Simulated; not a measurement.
# Cr2Re2F10, r2SCAN: a self-consistent calculation at fixed positions

Program: an electronic-structure code (development build), plane waves with its own PAW datasets. The cell is a known structure type with other elements put in, at an estimated volume. It was generated, and needn't be a real material.

## Input

Lengths are in Å, energies in eV and positions fractional. Keys for the starting density, mixing and convergence are left out.

```yaml
crystal:
  lattice:
    - [4.402639, 3.127484, 0.0]
    - [4.402639, -3.127484, 0.0]
    - [3.154777, 0.0, -6.626031]
  atoms:
    - { symbol: Cr, position: [0.0, 0.0, 0.0] }
    - { symbol: Cr, position: [0.0, 0.0, 0.5] }
    - { symbol: Re, position: [0.4993, 0.5007, 0.75] }
    - { symbol: Re, position: [0.5007, 0.4993, 0.25] }
    - { symbol: F, position: [0.8943, 0.1057, 0.75] }
    - { symbol: F, position: [0.1057, 0.8943, 0.25] }
    - { symbol: F, position: [0.7407, 0.3203, 0.0293] }
    - { symbol: F, position: [0.6797, 0.2593, 0.4707] }
    - { symbol: F, position: [0.2593, 0.6797, 0.9707] }
    - { symbol: F, position: [0.3203, 0.7407, 0.5293] }
    - { symbol: F, position: [0.2853, 0.2079, 0.897] }
    - { symbol: F, position: [0.7921, 0.7147, 0.603] }
    - { symbol: F, position: [0.7147, 0.7921, 0.103] }
    - { symbol: F, position: [0.2079, 0.2853, 0.397] }
kpoints:
  mp_grid: { grid: [4, 4, 3], shift: [0.5, 0.5, 0.5] }
magnetization:
  spin_polarized: false
scf:
  occupations: { method: fermi_dirac }
  lower_state_search: "off"
hamiltonian:
  pseudopotentials: { kind: paw }
  xc: r2scan
basis:
  ecutwfc: 500
```

## Result

- Free energy: -36616.5237 eV per cell, -2615.4660 eV per atom (its zero depends on the PAW datasets)
- Energy extrapolated to zero smearing: -36616.1707 eV per cell
- Valence electrons: 128
- k-points at the start of the run: 16
- Spin: not polarised

Electrons near each atom are the smooth valence density's integral over a sphere (radii in Å: Cr 1.40, Re 1.40, F 0.96). The spheres may overlap, only waves up to 11 Å⁻¹ are summed, and the values aren't ionic charges.

| Atom | Electrons |
|---|---|
| Cr 1 | 14.24 |
| Cr 2 | 14.24 |
| Re 3 | 13.57 |
| Re 4 | 13.57 |
| F 5 | 6.78 |
| F 6 | 6.78 |
| F 7 | 6.80 |
| F 8 | 6.80 |
| F 9 | 6.80 |
| F 10 | 6.80 |
| F 11 | 6.76 |
| F 12 | 6.76 |
| F 13 | 6.76 |
| F 14 | 6.76 |

Long-wave Fourier components of the smooth valence density, as its integral over the cell times exp(-iG·r), in electrons:

| h k l | d, Å | Re | Im |
|---|---|---|---|
| 0 1 0 | 4.916 | 4.59 | 0.00 |
| 1 0 0 | 4.916 | 4.59 | 0.00 |
| 0 1 1 | 4.572 | 3.47 | 0.00 |
| 1 0 1 | 4.572 | -3.47 | 0.00 |
| 1 1 0 | 3.975 | 52.2 | 0.00 |
| 0 1 -1 | 3.525 | -2.66 | 0.00 |
| 1 0 -1 | 3.525 | 2.66 | 0.00 |
| 1 1 2 | 3.350 | 1.55 | 0.00 |
| 0 0 2 | 3.313 | 17.6 | 0.00 |
| 0 1 2 | 3.165 | 43.9 | 0.00 |
| 1 0 2 | 3.165 | 43.9 | 0.00 |
| 1 -1 0 | 3.127 | 39.0 | 0.00 |
| 1 -1 1 | 2.828 | -6.42 | 0.00 |
| 1 -1 -1 | 2.828 | 6.42 | 0.00 |

This state isn't known to be the ground state.
